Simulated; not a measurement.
# RbCrF6, PBE: a self-consistent calculation at fixed positions

Program: an electronic-structure code (development build), plane waves with its own PAW datasets. The cell is a known structure type with other elements put in, then strained and with its atoms displaced. It was generated, and needn't be a real material.

## Input

Lengths are in Å, energies in eV and positions fractional. Keys for the starting density, mixing and convergence are left out.

```yaml
crystal:
  lattice:
    - [2.631265, 4.71149, -0.072733]
    - [-2.622104, 4.706201, 0.020827]
    - [-0.088453, -3.166584, 4.964373]
  atoms:
    - { symbol: Rb, position: [0.487248, 0.484852, 0.478427] }
    - { symbol: Cr, position: [0.963071, 0.034641, 0.02761] }
    - { symbol: F, position: [0.207888, 0.649707, 0.77517] }
    - { symbol: F, position: [0.886747, 0.258491, 0.759051] }
    - { symbol: F, position: [0.607801, 0.946627, 0.781012] }
    - { symbol: F, position: [0.812008, 0.362034, 0.24129] }
    - { symbol: F, position: [0.059189, 0.766119, 0.206428] }
    - { symbol: F, position: [0.338573, 0.113362, 0.220847] }
kpoints:
  mp_grid: { grid: [4, 4, 4], shift: [0.5, 0.5, 0.5] }
magnetization:
  spin_polarized: false
scf:
  occupations: { method: fermi_dirac, width: 0.0147 }
  lower_state_search: "off"
hamiltonian:
  pseudopotentials: { kind: paw }
  xc: pbe
basis:
  ecutwfc: 420
```

## Result

- Free energy: -11493.5387 eV per cell, -1436.6923 eV per atom (its zero depends on the PAW datasets)
- Energy extrapolated to zero smearing: -11493.5299 eV per cell
- Valence electrons: 65
- k-points at the start of the run: 32
- Spin: not polarised

Electrons near each atom are the smooth valence density's integral over a sphere (radii in Å: Rb 1.40, Cr 1.40, F 0.96). The spheres may overlap, only waves up to 11 Å⁻¹ are summed, and the values aren't ionic charges.

| Atom | Electrons |
|---|---|
| Rb 1 | 7.81 |
| Cr 2 | 14.36 |
| F 3 | 6.59 |
| F 4 | 6.62 |
| F 5 | 6.61 |
| F 6 | 6.71 |
| F 7 | 6.63 |
| F 8 | 6.66 |

Long-wave Fourier components of the smooth valence density, as its integral over the cell times exp(-iG·r), in electrons:

| h k l | d, Å | Re | Im |
|---|---|---|---|
| 0 0 1 | 4.944 | 10.7 | -2.50 |
| 1 1 -1 | 4.502 | 8.11 | 1.30 |
| 0 1 0 | 4.410 | 7.87 | -4.65 |
| 1 0 0 | 4.341 | 11.0 | 2.07 |
| 1 0 -1 | 3.967 | 19.4 | 5.60 |
| 1 1 0 | 3.956 | 17.5 | 1.34 |
| 0 1 -1 | 3.855 | 20.5 | 0.29 |
| 1 1 -2 | 2.929 | 11.0 | 3.67 |
| 0 1 1 | 2.919 | 10.3 | -0.75 |
| 1 0 1 | 2.835 | 10.0 | -2.30 |
| 2 1 -1 | 2.696 | -1.48 | 2.22 |
| 1 2 -1 | 2.692 | -0.71 | 1.82 |
| 1 -1 0 | 2.626 | -5.16 | 1.96 |
| 1 0 -2 | 2.533 | 0.80 | 6.80 |

This state isn't known to be the ground state.
